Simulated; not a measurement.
# CaZrO3, a composed functional: a self-consistent calculation at fixed positions

Program: an electronic-structure code (development build), plane waves with its own PAW datasets. The cell is strained, with displaced atoms. It was generated, and needn't be a real material.

## Input

Lengths are in Å, energies in eV and positions fractional. Keys for the starting density, mixing and convergence are left out.

```yaml
crystal:
  lattice:
    - [3.992723, 0.027818, -0.06074]
    - [0.027818, 3.881505, 0.013448]
    - [-0.06074, 0.013448, 4.051912]
  atoms:
    - { symbol: Ca, position: [0.980279, 0.018317, 0.012331] }
    - { symbol: Zr, position: [0.50424, 0.517481, 0.486278] }
    - { symbol: O, position: [0.474691, 0.510978, 0.025957] }
    - { symbol: O, position: [0.985839, 0.502884, 0.477733] }
    - { symbol: O, position: [0.483919, 0.995303, 0.489907] }
kpoints:
  mp_grid: { grid: [5, 5, 5], shift: [0.5, 0.5, 0.0] }
magnetization:
  spin_polarized: false
scf:
  occupations: { method: gaussian, width: 0.1454 }
  lower_state_search: "off"
hamiltonian:
  pseudopotentials: { kind: paw }
  xc: { exchange: rpbe, correlation: pbe }
basis:
  ecutwfc: 420
```

## Result

- Free energy: -7726.1792 eV per cell, -1545.2358 eV per atom (its zero depends on the PAW datasets)
- Energy extrapolated to zero smearing: -7726.1792 eV per cell
- Valence electrons: 40
- k-points at the start of the run: 63
- Spin: not polarised

Electrons near each atom are the smooth valence density's integral over a sphere (radii in Å: Ca 1.40, Zr 1.40, O 0.95). The spheres may overlap, only waves up to 11 Å⁻¹ are summed, and the values aren't ionic charges.

| Atom | Electrons |
|---|---|
| Ca 1 | 8.31 |
| Zr 2 | 11.43 |
| O 3 | 5.83 |
| O 4 | 5.83 |
| O 5 | 5.89 |

Long-wave Fourier components of the smooth valence density, as the integral over the cell of the density times exp(-iG·r), in electrons:

| h k l | d, Å | Re | Im |
|---|---|---|---|
| 0 0 1 | 4.050 | -6.23 | -3.16 |
| 1 0 0 | 3.991 | -6.14 | 0.15 |
| 0 1 0 | 3.881 | -6.05 | 0.66 |
| 1 0 -1 | 2.887 | 6.71 | -0.59 |
| 0 1 1 | 2.812 | 6.42 | -0.01 |
| 1 1 0 | 2.803 | 6.36 | -1.21 |
| 1 0 1 | 2.801 | 6.44 | 0.29 |
| 0 1 -1 | 2.792 | 6.22 | -2.22 |
| 1 -1 0 | 2.763 | 6.02 | 1.89 |
| 1 1 -1 | 2.322 | 11.2 | 2.25 |
| 1 -1 -1 | 2.311 | 10.7 | 2.69 |
| 1 1 1 | 2.287 | 10.9 | 1.12 |
| 1 -1 1 | 2.255 | 10.8 | 1.58 |
| 0 0 2 | 2.025 | 16.0 | 0.22 |

This state isn't known to be the ground state.
